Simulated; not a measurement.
# GeO4Ca2, PBE: a self-consistent calculation at fixed positions

Program: an electronic-structure code (development build), plane waves with its own PAW datasets. The cell matches entry 1527982 of the Crystallography Open Database, at 1.005 times its volume per atom.

## Input

Lengths are in Å, energies in eV and positions fractional. Keys for the starting density, mixing and convergence are left out.

```yaml
crystal:
  lattice:
    - [0.0, 3.705985, 0.0]
    - [3.705985, 0.0, 0.0]
    - [1.852993, 1.852993, -5.949609]
  atoms:
    - { symbol: Ge, position: [0.0, 0.0, 0.0] }
    - { symbol: O, position: [0.162, 0.162, 0.676] }
    - { symbol: O, position: [0.838, 0.838, 0.324] }
    - { symbol: O, position: [0.0, 0.5, 0.0] }
    - { symbol: O, position: [0.5, 0.0, 0.0] }
    - { symbol: Ca, position: [0.353, 0.353, 0.294] }
    - { symbol: Ca, position: [0.647, 0.647, 0.706] }
kpoints:
  mp_grid: { grid: [5, 5, 3], shift: [0.0, 0.0, 0.0] }
magnetization:
  spin_polarized: false
scf:
  occupations: { method: fermi_dirac }
  lower_state_search: "off"
hamiltonian:
  pseudopotentials: { kind: paw }
  xc: pbe
basis:
  ecutwfc: 420
```

## Result

- Free energy: -10205.5098 eV per cell, -1457.9300 eV per atom (its zero depends on the PAW datasets)
- Energy extrapolated to zero smearing: -10205.5098 eV per cell
- Valence electrons: 58
- k-points at the start of the run: 24
- Spin: not polarised

Electrons near each atom are the smooth valence density's integral over a sphere (radii in Å: Ge 1.40, O 0.95, Ca 1.40). The spheres may overlap, only waves up to 11 Å⁻¹ are summed, and the values aren't ionic charges.

| Atom | Electrons |
|---|---|
| Ge 1 | 14.80 |
| O 2 | 5.70 |
| O 3 | 5.70 |
| O 4 | 5.85 |
| O 5 | 5.85 |
| Ca 6 | 8.55 |
| Ca 7 | 8.55 |

Long-wave Fourier components of the smooth valence density, as its integral over the cell times exp(-iG·r), in electrons:

| h k l | d, Å | Re | Im |
|---|---|---|---|
| 0 0 1 | 5.950 | 14.0 | 0.00 |
| 1 0 0 | 3.538 | 7.80 | 0.00 |
| 0 1 0 | 3.538 | 7.80 | 0.00 |
| 0 1 1 | 3.538 | 7.80 | 0.00 |
| 1 0 1 | 3.538 | 7.80 | 0.00 |
| 0 0 2 | 2.975 | 3.47 | 0.00 |
| 0 1 2 | 2.708 | 10.1 | 0.00 |
| 0 1 -1 | 2.708 | 10.1 | 0.00 |
| 1 0 2 | 2.708 | 10.1 | 0.00 |
| 1 0 -1 | 2.708 | 10.1 | 0.00 |
| 1 1 1 | 2.620 | 18.8 | 0.00 |
| 1 -1 0 | 2.620 | 18.8 | 0.00 |
| 1 1 0 | 2.398 | -5.20 | 0.00 |
| 1 1 2 | 2.398 | -5.20 | 0.00 |

This state isn't known to be the ground state.
